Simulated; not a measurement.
# BNi3Dy, PBE: a self-consistent calculation at fixed positions

Program: an electronic-structure code (development build), plane waves with its own PAW datasets. The cell is a known structure type with other elements put in, at an estimated volume. It was generated, and needn't be a real material.

## Input

Lengths are in Å, energies in eV and positions fractional. Keys for the starting density, mixing and convergence are left out.

```yaml
crystal:
  lattice:
    - [4.081107, 0.0, 0.0]
    - [0.0, 4.081107, 0.0]
    - [0.0, 0.0, 4.081107]
  atoms:
    - { symbol: B, position: [0.5, 0.5, 0.5] }
    - { symbol: Ni, position: [0.0, 0.5, 0.5] }
    - { symbol: Ni, position: [0.5, 0.0, 0.5] }
    - { symbol: Ni, position: [0.5, 0.5, 0.0] }
    - { symbol: Dy, position: [0.0, 0.0, 0.0] }
kpoints:
  mp_grid: { grid: [5, 5, 5], shift: [0.0, 0.0, 0.0] }
magnetization:
  spin_polarized: false
scf:
  occupations: { method: fermi_dirac }
  lower_state_search: "off"
hamiltonian:
  pseudopotentials: { kind: paw }
  xc: pbe
basis:
  ecutwfc: 420
```

## Result

- Free energy: -28278.3968 eV per cell, -5655.6794 eV per atom (its zero depends on the PAW datasets)
- Energy extrapolated to zero smearing: -28277.9389 eV per cell
- Valence electrons: 77
- k-points at the start of the run: 10
- Spin: not polarised

Electrons near each atom are the smooth valence density's integral over a sphere (radii in Å: B 1.15, Ni 1.38, Dy 1.40). The spheres may overlap, only waves up to 11 Å⁻¹ are summed, and the values aren't ionic charges.

| Atom | Electrons |
|---|---|
| B 1 | 3.16 |
| Ni 2 | 17.79 |
| Ni 3 | 17.79 |
| Ni 4 | 17.79 |
| Dy 5 | 17.96 |

Long-wave Fourier components of the smooth valence density, as its integral over the cell times exp(-iG·r), in electrons:

| h k l | d, Å | Re | Im |
|---|---|---|---|
| 0 0 1 | 4.081 | -2.14 | 0.00 |
| 0 1 0 | 4.081 | -2.14 | 0.00 |
| 1 0 0 | 4.081 | -2.14 | 0.00 |
| 0 1 1 | 2.886 | 0.23 | 0.00 |
| 0 1 -1 | 2.886 | 0.23 | 0.00 |
| 1 0 1 | 2.886 | 0.23 | 0.00 |
| 1 0 -1 | 2.886 | 0.23 | 0.00 |
| 1 1 0 | 2.886 | 0.23 | 0.00 |
| 1 -1 0 | 2.886 | 0.23 | 0.00 |
| 1 1 1 | 2.356 | 45.0 | 0.00 |
| 1 1 -1 | 2.356 | 45.0 | 0.00 |
| 1 -1 1 | 2.356 | 45.0 | 0.00 |
| 1 -1 -1 | 2.356 | 45.0 | 0.00 |
| 0 0 2 | 2.041 | 41.2 | 0.00 |

This state isn't known to be the ground state.
